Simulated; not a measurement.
# Eu2Lu2Cu2Te6, PBEsol +U: a self-consistent calculation at fixed positions

Program: an electronic-structure code (development build), plane waves with its own PAW datasets. The cell is strained, with displaced atoms. It was generated, and needn't be a real material.

## Input

Lengths are in Å, energies in eV and positions fractional. Keys for the starting density, mixing and convergence are left out.

```yaml
crystal:
  lattice:
    - [4.279599, -0.014092, -0.054074]
    - [2.163246, -6.968191, -0.084537]
    - [0.140009, -0.089484, -10.774368]
  atoms:
    - { symbol: Eu, position: [0.772911, 0.489351, 0.752622] }
    - { symbol: Eu, position: [0.275594, 0.499992, 0.244818] }
    - { symbol: Lu, position: [0.965053, 0.99953, 0.993179] }
    - { symbol: Lu, position: [0.018199, 0.996763, 0.497596] }
    - { symbol: Cu, position: [0.471617, 0.054726, 0.74862] }
    - { symbol: Cu, position: [0.542374, 0.939356, 0.249127] }
    - { symbol: Te, position: [0.112887, 0.829396, 0.751991] }
    - { symbol: Te, position: [0.927203, 0.155977, 0.247189] }
    - { symbol: Te, position: [0.364187, 0.291682, 0.930557] }
    - { symbol: Te, position: [0.639178, 0.72047, 0.444026] }
    - { symbol: Te, position: [0.655557, 0.717862, 0.066675] }
    - { symbol: Te, position: [0.35584, 0.27694, 0.56379] }
kpoints:
  mp_grid: { grid: [5, 3, 2], shift: [0.0, 0.5, 0.0] }
magnetization:
  spin_polarized: false
scf:
  occupations: { method: fermi_dirac, width: 0.1378 }
hamiltonian:
  pseudopotentials: { kind: paw }
  xc: pbesol
  hubbard:
    projectors: all-electron-ortho-atomic
    sites: [{ species: Te, l: p, u_eff: 4.74 }]
basis:
  ecutwfc: 420
```

## Result

- Free energy: -101123.6332 eV per cell, -8426.9694 eV per atom (its zero depends on the PAW datasets)
- Energy extrapolated to zero smearing: -101122.2958 eV per cell
- Valence electrons: 218
- k-points at the start of the run: 16
- Spin: not polarised

Electrons near each atom are the smooth valence density's integral over a sphere (radii in Å: Eu 1.40, Lu 1.40, Cu 1.40, Te 1.40). The spheres may overlap, only waves up to 11 Å⁻¹ are summed, and the values aren't ionic charges.

| Atom | Electrons |
|---|---|
| Eu 1 | 14.68 |
| Eu 2 | 14.66 |
| Lu 3 | 22.81 |
| Lu 4 | 22.80 |
| Cu 5 | 18.59 |
| Cu 6 | 18.60 |
| Te 7 | 14.43 |
| Te 8 | 14.44 |
| Te 9 | 14.38 |
| Te 10 | 14.36 |
| Te 11 | 14.39 |
| Te 12 | 14.38 |

Eigenvalues of the Hubbard occupation matrices (for one spin):

- Te 7 5p: 0.78 0.79 0.80
- Te 8 5p: 0.79 0.79 0.81
- Te 9 5p: 0.77 0.79 0.79
- Te 10 5p: 0.78 0.79 0.80
- Te 11 5p: 0.78 0.79 0.79
- Te 12 5p: 0.78 0.79 0.80

Long-wave Fourier components of the smooth valence density, as its integral over the cell times exp(-iG·r), in electrons:

| h k l | d, Å | Re | Im |
|---|---|---|---|
| 0 0 1 | 10.771 | 0.55 | 1.62 |
| 0 1 0 | 6.960 | 52.7 | 1.01 |
| 0 1 1 | 5.890 | 9.19 | -0.93 |
| 0 1 -1 | 5.803 | -12.7 | 0.34 |
| 0 0 2 | 5.385 | -8.33 | 0.78 |
| 0 1 2 | 4.294 | 15.6 | 2.98 |
| 0 1 -2 | 4.226 | 13.7 | -0.29 |
| 1 1 0 | 4.097 | -1.22 | 2.51 |
| 1 0 0 | 4.082 | -2.62 | 1.68 |
| 1 1 1 | 3.867 | -4.39 | 6.60 |
| 1 0 1 | 3.842 | 11.2 | 8.57 |
| 1 0 -1 | 3.793 | -9.79 | 5.83 |
| 1 1 -1 | 3.792 | 5.97 | 9.04 |
| 0 0 3 | 3.590 | -5.78 | 2.36 |

This state isn't known to be the ground state.
